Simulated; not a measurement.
# PrHf7O16, PBE: a self-consistent calculation at fixed positions

Program: an electronic-structure code (development build), plane waves with its own PAW datasets. The cell is a crystal's, with a point defect. It was generated, and needn't be a real material.

## Input

Lengths are in Å, energies in eV and positions fractional. Keys for the starting density, mixing and convergence are left out.

```yaml
crystal:
  lattice:
    - [0.0, 5.11266151, 5.11266151]
    - [5.11266151, 0.0, 5.11266151]
    - [5.11266151, 5.11266151, 0.0]
  atoms:
    - { symbol: Pr, position: [0.0, 0.0, 0.0], spin: 2.0 }
    - { symbol: Hf, position: [0.0, 0.0, 0.5] }
    - { symbol: Hf, position: [0.0, 0.5, 0.0] }
    - { symbol: Hf, position: [0.0, 0.5, 0.5] }
    - { symbol: Hf, position: [0.5, 0.0, 0.0] }
    - { symbol: Hf, position: [0.5, 0.0, 0.5] }
    - { symbol: Hf, position: [0.5, 0.5, 0.0] }
    - { symbol: Hf, position: [0.5, 0.5, 0.5] }
    - { symbol: O, position: [0.130995662, 0.130995662, 0.130995662] }
    - { symbol: O, position: [0.130995662, 0.130995662, 0.607013015] }
    - { symbol: O, position: [0.130995662, 0.607013015, 0.130995662] }
    - { symbol: O, position: [0.125, 0.625, 0.625] }
    - { symbol: O, position: [0.607013015, 0.130995662, 0.130995662] }
    - { symbol: O, position: [0.625, 0.125, 0.625] }
    - { symbol: O, position: [0.625, 0.625, 0.125] }
    - { symbol: O, position: [0.625, 0.625, 0.625] }
    - { symbol: O, position: [0.375, 0.375, 0.375] }
    - { symbol: O, position: [0.375, 0.375, 0.875] }
    - { symbol: O, position: [0.375, 0.875, 0.375] }
    - { symbol: O, position: [0.392986985, 0.869004338, 0.869004338] }
    - { symbol: O, position: [0.875, 0.375, 0.375] }
    - { symbol: O, position: [0.869004338, 0.392986985, 0.869004338] }
    - { symbol: O, position: [0.869004338, 0.869004338, 0.392986985] }
    - { symbol: O, position: [0.869004338, 0.869004338, 0.869004338] }
kpoints:
  mp_grid: { grid: [3, 3, 3], shift: [0.0, 0.0, 0.0] }
magnetization:
  spin_polarized: true
scf:
  occupations: { method: fermi_dirac, width: 0.092 }
hamiltonian:
  pseudopotentials: { kind: paw }
  xc: pbe
basis:
  ecutwfc: 420
total_charge: -1
```

## Result

- Free energy: -126086.2173 eV per cell, -5253.5924 eV per atom (its zero depends on the PAW datasets)
- Energy extrapolated to zero smearing: -126086.1266 eV per cell
- Valence electrons: 292
- k-points at the start of the run: 14 (the crystal's symmetry wasn't imposed)
- Spin: collinear

Electrons near each atom are the smooth valence density's integral over a sphere (radii in Å: Pr 1.40, Hf 1.40, O 0.95). The spheres may overlap, only waves up to 11 Å⁻¹ are summed, and the values aren't ionic charges. The spin moments are the program's own, from other spheres that don't overlap.

| Atom | Electrons | Spin moment, μB |
|---|---|---|
| Pr 1 | 10.81 | 1.81 |
| Hf 2 | 24.17 | 0.00 |
| Hf 3 | 24.17 | 0.00 |
| Hf 4 | 24.17 | 0.00 |
| Hf 5 | 24.17 | 0.00 |
| Hf 6 | 24.17 | 0.00 |
| Hf 7 | 24.17 | 0.00 |
| Hf 8 | 24.12 | 0.00 |
| O 9 | 5.83 | 0.00 |
| O 10 | 5.83 | 0.00 |
| O 11 | 5.83 | 0.00 |
| O 12 | 5.82 | 0.00 |
| O 13 | 5.83 | 0.00 |
| O 14 | 5.82 | 0.00 |
| O 15 | 5.82 | 0.00 |
| O 16 | 5.82 | 0.00 |
| O 17 | 5.82 | 0.00 |
| O 18 | 5.82 | 0.00 |
| O 19 | 5.82 | 0.00 |
| O 20 | 5.83 | 0.00 |
| O 21 | 5.82 | 0.00 |
| O 22 | 5.83 | 0.00 |
| O 23 | 5.83 | 0.00 |
| O 24 | 5.83 | 0.00 |

Long-wave Fourier components of the smooth valence density, as its integral over the cell times exp(-iG·r), in electrons:

| h k l | d, Å | Re | Im |
|---|---|---|---|
| 0 0 1 | 5.904 | -14.4 | 0.00 |
| 0 1 0 | 5.904 | -14.4 | 0.00 |
| 1 0 0 | 5.904 | -14.4 | 0.00 |
| 1 1 1 | 5.904 | -14.4 | 0.00 |
| 0 1 1 | 5.113 | -15.9 | 0.00 |
| 1 0 1 | 5.113 | -15.9 | 0.00 |
| 1 1 0 | 5.113 | -15.9 | 0.00 |
| 0 1 -1 | 3.615 | -11.8 | 0.00 |
| 1 0 -1 | 3.615 | -11.8 | 0.00 |
| 1 1 2 | 3.615 | -11.8 | 0.00 |
| 1 2 1 | 3.615 | -11.8 | 0.00 |
| 1 -1 0 | 3.615 | -11.8 | 0.00 |
| 2 1 1 | 3.615 | -11.8 | 0.00 |
| 0 1 2 | 3.083 | -12.0 | 0.00 |

This state isn't known to be the ground state. An open f shell has many self-consistent states, and a run often ends in a higher one.
